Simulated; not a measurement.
# DyO6C3H3, PBE: a self-consistent calculation at fixed positions

Program: an electronic-structure code (development build), plane waves with its own PAW datasets. The cell is disordered. It was generated, and needn't be a real material.

## Input

Lengths are in Å, energies in eV and positions fractional. Keys for the starting density, mixing and convergence are left out.

```yaml
crystal:
  lattice:
    - [5.117126, -1.155213, 0.104437]
    - [0.425178, 4.890408, 0.070775]
    - [-0.643954, -0.6411, 5.067496]
  atoms:
    - { symbol: Dy, position: [0.398795, 0.397908, 0.857612] }
    - { symbol: O, position: [0.934765, 0.256348, 0.501256] }
    - { symbol: O, position: [0.540903, 0.960214, 0.134963] }
    - { symbol: O, position: [0.180126, 0.886195, 0.027462] }
    - { symbol: O, position: [0.478352, 0.868521, 0.478265] }
    - { symbol: O, position: [0.903379, 0.440895, 0.852417] }
    - { symbol: O, position: [0.011277, 0.933678, 0.664511] }
    - { symbol: C, position: [0.740114, 0.604898, 0.472209] }
    - { symbol: C, position: [0.132962, 0.631614, 0.426826] }
    - { symbol: C, position: [0.873657, 0.07653, 0.999484] }
    - { symbol: H, position: [0.598089, 0.281215, 0.30508] }
    - { symbol: H, position: [0.837724, 0.921683, 0.35653] }
    - { symbol: H, position: [0.92371, 0.385776, 0.211538] }
kpoints:
  mp_grid: { grid: [4, 4, 4], shift: [0.5, 0.5, 0.5] }
magnetization:
  spin_polarized: false
scf:
  occupations: { method: fermi_dirac }
  lower_state_search: "off"
hamiltonian:
  pseudopotentials: { kind: paw }
  xc: pbe
basis:
  ecutwfc: 420
```

## Result

- Free energy: -14774.1908 eV per cell, -1136.4762 eV per atom (its zero depends on the PAW datasets)
- Energy extrapolated to zero smearing: -14773.7160 eV per cell
- Valence electrons: 71
- k-points at the start of the run: 32
- Spin: not polarised

Electrons near each atom are the smooth valence density's integral over a sphere (radii in Å: Dy 1.40, O 0.95, C 1.06, H 0.66). The spheres may overlap, only waves up to 11 Å⁻¹ are summed, and the values aren't ionic charges.

| Atom | Electrons |
|---|---|
| Dy 1 | 17.60 |
| O 2 | 5.36 |
| O 3 | 5.34 |
| O 4 | 5.31 |
| O 5 | 5.33 |
| O 6 | 5.36 |
| O 7 | 5.33 |
| C 8 | 3.16 |
| C 9 | 3.09 |
| C 10 | 3.09 |
| H 11 | 0.48 |
| H 12 | 0.43 |
| H 13 | 0.49 |

Long-wave Fourier components of the smooth valence density, as its integral over the cell times exp(-iG·r), in electrons:

| h k l | d, Å | Re | Im |
|---|---|---|---|
| 1 0 0 | 5.177 | -2.11 | -4.55 |
| 0 0 1 | 5.089 | 5.50 | 12.0 |
| 0 1 0 | 4.822 | -2.40 | -4.13 |
| 1 -1 0 | 3.815 | 1.93 | 2.01 |
| 1 0 -1 | 3.810 | -13.0 | -8.80 |
| 0 1 -1 | 3.757 | -11.8 | 5.31 |
| 1 0 1 | 3.472 | -1.86 | -6.34 |
| 1 1 0 | 3.298 | 5.58 | 2.17 |
| 0 1 1 | 3.289 | 5.08 | -17.4 |
| 1 -1 1 | 3.107 | 9.20 | 9.09 |
| 1 -1 -1 | 3.001 | 2.33 | -19.6 |
| 1 1 -1 | 2.978 | 11.0 | 3.29 |
| 1 1 1 | 2.596 | -4.07 | 15.8 |
| 2 0 0 | 2.588 | 13.9 | 12.7 |

This state isn't known to be the ground state.
